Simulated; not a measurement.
# NSc, BLYP: a self-consistent calculation at fixed positions

Program: an electronic-structure code (development build), plane waves with its own PAW datasets. The cell is a known structure type with other elements put in, at an estimated volume. It was generated, and needn't be a real material.

## Input

Lengths are in Å, energies in eV and positions fractional. Keys for the starting density, mixing and convergence are left out.

```yaml
crystal:
  lattice:
    - [0.0, 2.361713, 2.361713]
    - [2.361713, 0.0, 2.361713]
    - [2.361713, 2.361713, 0.0]
  atoms:
    - { symbol: "N", position: [0.5, 0.5, 0.5] }
    - { symbol: Sc, position: [0.0, 0.0, 0.0] }
kpoints:
  mp_grid: { grid: [7, 7, 7], shift: [0.0, 0.0, 0.0] }
magnetization:
  spin_polarized: false
scf:
  occupations: { method: fermi_dirac }
  lower_state_search: "off"
hamiltonian:
  pseudopotentials: { kind: paw }
  xc: blyp
basis:
  ecutwfc: 420
```

## Result

- Free energy: -2531.0063 eV per cell, -1265.5032 eV per atom (its zero depends on the PAW datasets)
- Energy extrapolated to zero smearing: -2531.0052 eV per cell
- Valence electrons: 16
- k-points at the start of the run: 20
- Spin: not polarised

Electrons near each atom are the smooth valence density's integral over a sphere (radii in Å: N 1.02, Sc 1.40). The spheres may overlap, only waves up to 11 Å⁻¹ are summed, and the values aren't ionic charges.

| Atom | Electrons |
|---|---|
| N 1 | 4.81 |
| Sc 2 | 9.61 |

Long-wave Fourier components of the smooth valence density, as its integral over the cell times exp(-iG·r), in electrons:

| h k l | d, Å | Re | Im |
|---|---|---|---|
| 0 0 1 | 2.727 | 2.58 | 0.00 |
| 0 1 0 | 2.727 | 2.58 | 0.00 |
| 1 0 0 | 2.727 | 2.58 | 0.00 |
| 1 1 1 | 2.727 | 2.58 | 0.00 |
| 0 1 1 | 2.362 | 7.75 | 0.00 |
| 1 0 1 | 2.362 | 7.75 | 0.00 |
| 1 1 0 | 2.362 | 7.75 | 0.00 |
| 0 1 -1 | 1.670 | 4.36 | 0.00 |
| 1 0 -1 | 1.670 | 4.36 | 0.00 |
| 1 1 2 | 1.670 | 4.36 | 0.00 |
| 1 2 1 | 1.670 | 4.36 | 0.00 |
| 1 -1 0 | 1.670 | 4.36 | 0.00 |
| 2 1 1 | 1.670 | 4.36 | 0.00 |
| 0 1 2 | 1.424 | 1.27 | 0.00 |

This state isn't known to be the ground state.
